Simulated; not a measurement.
# Mo6Sn2, a composed functional: a self-consistent calculation at fixed positions

Program: an electronic-structure code (development build), plane waves with its own PAW datasets. The cell matches entry 1521796 of the Crystallography Open Database, at 1.007 times its volume per atom.

## Input

Lengths are in Å, energies in eV and positions fractional. Keys for the starting density, mixing and convergence are left out.

```yaml
crystal:
  lattice:
    - [5.105514, 0.0, 0.0]
    - [0.0, 5.105514, 0.0]
    - [0.0, 0.0, 5.105514]
  atoms:
    - { symbol: Mo, position: [0.25, 0.0, 0.5] }
    - { symbol: Mo, position: [0.5, 0.75, 0.0] }
    - { symbol: Mo, position: [0.75, 0.0, 0.5] }
    - { symbol: Mo, position: [0.5, 0.25, 0.0] }
    - { symbol: Mo, position: [0.0, 0.5, 0.75] }
    - { symbol: Mo, position: [0.0, 0.5, 0.25] }
    - { symbol: Sn, position: [0.0, 0.0, 0.0] }
    - { symbol: Sn, position: [0.5, 0.5, 0.5] }
kpoints:
  mp_grid: { grid: [2, 2, 2], shift: [0, 0, 0] }
magnetization:
  spin_polarized: false
scf:
  occupations: { method: gaussian, width: 0.0707 }
hamiltonian:
  pseudopotentials: { kind: paw }
  xc:
    exchange: pbe
    correlation: pbe
    exx: { coeff: 0.121, omega: 0.27 }
basis:
  ecutwfc: 420
```

## Result

The hybrid ran on the mesh above. Its free energy and density were then corrected to a 4×4×4 mesh, by adding the change that a PBE run showed between the two meshes.

- Free energy: -41793.5308 eV per cell, -5224.1913 eV per atom (its zero depends on the PAW datasets)
- Valence electrons: 112
- k-points at the start of the run: 4
- Spin: not polarised

Electrons near each atom are the smooth valence density's integral over a sphere (radii in Å: Mo 1.40, Sn 1.40). The spheres may overlap, only waves up to 11 Å⁻¹ are summed, and the values aren't ionic charges.

| Atom | Electrons |
|---|---|
| Mo 1 | 12.78 |
| Mo 2 | 12.78 |
| Mo 3 | 12.78 |
| Mo 4 | 12.78 |
| Mo 5 | 12.78 |
| Mo 6 | 12.78 |
| Sn 7 | 12.69 |
| Sn 8 | 12.69 |

Long-wave Fourier components of the smooth valence density, as its integral over the cell times exp(-iG·r), in electrons:

| h k l | d, Å | Re | Im |
|---|---|---|---|
| 0 1 1 | 3.610 | 0.50 | 0.00 |
| 0 1 -1 | 3.610 | 0.50 | 0.00 |
| 1 0 1 | 3.610 | 0.50 | 0.00 |
| 1 0 -1 | 3.610 | 0.50 | 0.00 |
| 1 1 0 | 3.610 | 0.50 | 0.00 |
| 1 -1 0 | 3.610 | 0.50 | 0.00 |
| 0 0 2 | 2.553 | 26.9 | 0.00 |
| 0 2 0 | 2.553 | 26.9 | 0.00 |
| 2 0 0 | 2.553 | 26.9 | 0.00 |
| 0 1 2 | 2.283 | 21.5 | 0.00 |
| 0 1 -2 | 2.283 | 21.5 | 0.00 |
| 0 2 1 | 2.283 | -21.5 | 0.00 |
| 0 2 -1 | 2.283 | -21.5 | 0.00 |
| 1 0 2 | 2.283 | -21.5 | 0.00 |

This state isn't known to be the ground state.
